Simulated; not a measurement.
# Mg2Sb2Ba, a composed functional: a self-consistent calculation at fixed positions

Program: an electronic-structure code (development build), plane waves with its own PAW datasets. The cell is strained, with displaced atoms. It was generated, and needn't be a real material.

## Input

Lengths are in Å, energies in eV and positions fractional. Keys for the starting density, mixing and convergence are left out.

```yaml
crystal:
  lattice:
    - [2.381266, 3.932228, -0.027899]
    - [-2.359287, 3.919538, -0.09683]
    - [0.117053, -0.122286, 7.692782]
  atoms:
    - { symbol: Mg, position: [0.293544, 0.350229, 0.650546] }
    - { symbol: Mg, position: [0.696245, 0.720973, 0.383701] }
    - { symbol: Sb, position: [0.33387, 0.33094, 0.28861] }
    - { symbol: Sb, position: [0.654087, 0.67418, 0.738142] }
    - { symbol: Ba, position: [0.975967, 0.001056, 0.01859] }
kpoints:
  mp_grid: { grid: [5, 5, 3], shift: [0.0, 0.5, 0.5] }
magnetization:
  spin_polarized: false
scf:
  occupations: { method: fermi_dirac, width: 0.0624 }
  lower_state_search: "off"
hamiltonian:
  pseudopotentials: { kind: paw }
  xc: { exchange: { b88: 0.26, rpw86: 0.74 }, correlation: pbe }
basis:
  ecutwfc: 420
```

## Result

- Free energy: -22917.8131 eV per cell, -4583.5626 eV per atom (its zero depends on the PAW datasets)
- Energy extrapolated to zero smearing: -22917.8129 eV per cell
- Valence electrons: 60
- k-points at the start of the run: 38
- Spin: not polarised

Electrons near each atom are the smooth valence density's integral over a sphere (radii in Å: Mg 1.40, Sb 1.40, Ba 1.40). The spheres may overlap, only waves up to 11 Å⁻¹ are summed, and the values aren't ionic charges.

| Atom | Electrons |
|---|---|
| Mg 1 | 9.05 |
| Mg 2 | 9.06 |
| Sb 3 | 13.39 |
| Sb 4 | 13.38 |
| Ba 5 | 7.41 |

Long-wave Fourier components of the smooth valence density, as its integral over the cell times exp(-iG·r), in electrons:

| h k l | d, Å | Re | Im |
|---|---|---|---|
| 0 0 1 | 7.687 | -8.49 | 0.74 |
| 1 0 0 | 4.068 | -11.5 | 0.19 |
| 0 1 0 | 4.046 | -11.3 | 1.51 |
| 1 1 0 | 3.924 | -17.4 | 2.76 |
| 0 0 2 | 3.844 | -16.9 | 2.61 |
| 0 1 -1 | 3.644 | 17.9 | 2.60 |
| 1 0 1 | 3.609 | 2.96 | -0.17 |
| 1 0 -1 | 3.582 | 15.5 | 2.41 |
| 1 1 -1 | 3.541 | 3.48 | -1.78 |
| 0 1 1 | 3.520 | 1.89 | -3.59 |
| 1 1 1 | 3.451 | 23.3 | -1.14 |
| 0 1 -2 | 2.847 | 19.2 | 1.02 |
| 1 0 2 | 2.807 | 3.44 | 0.37 |
| 1 1 -2 | 2.791 | 7.04 | 3.25 |

This state isn't known to be the ground state.
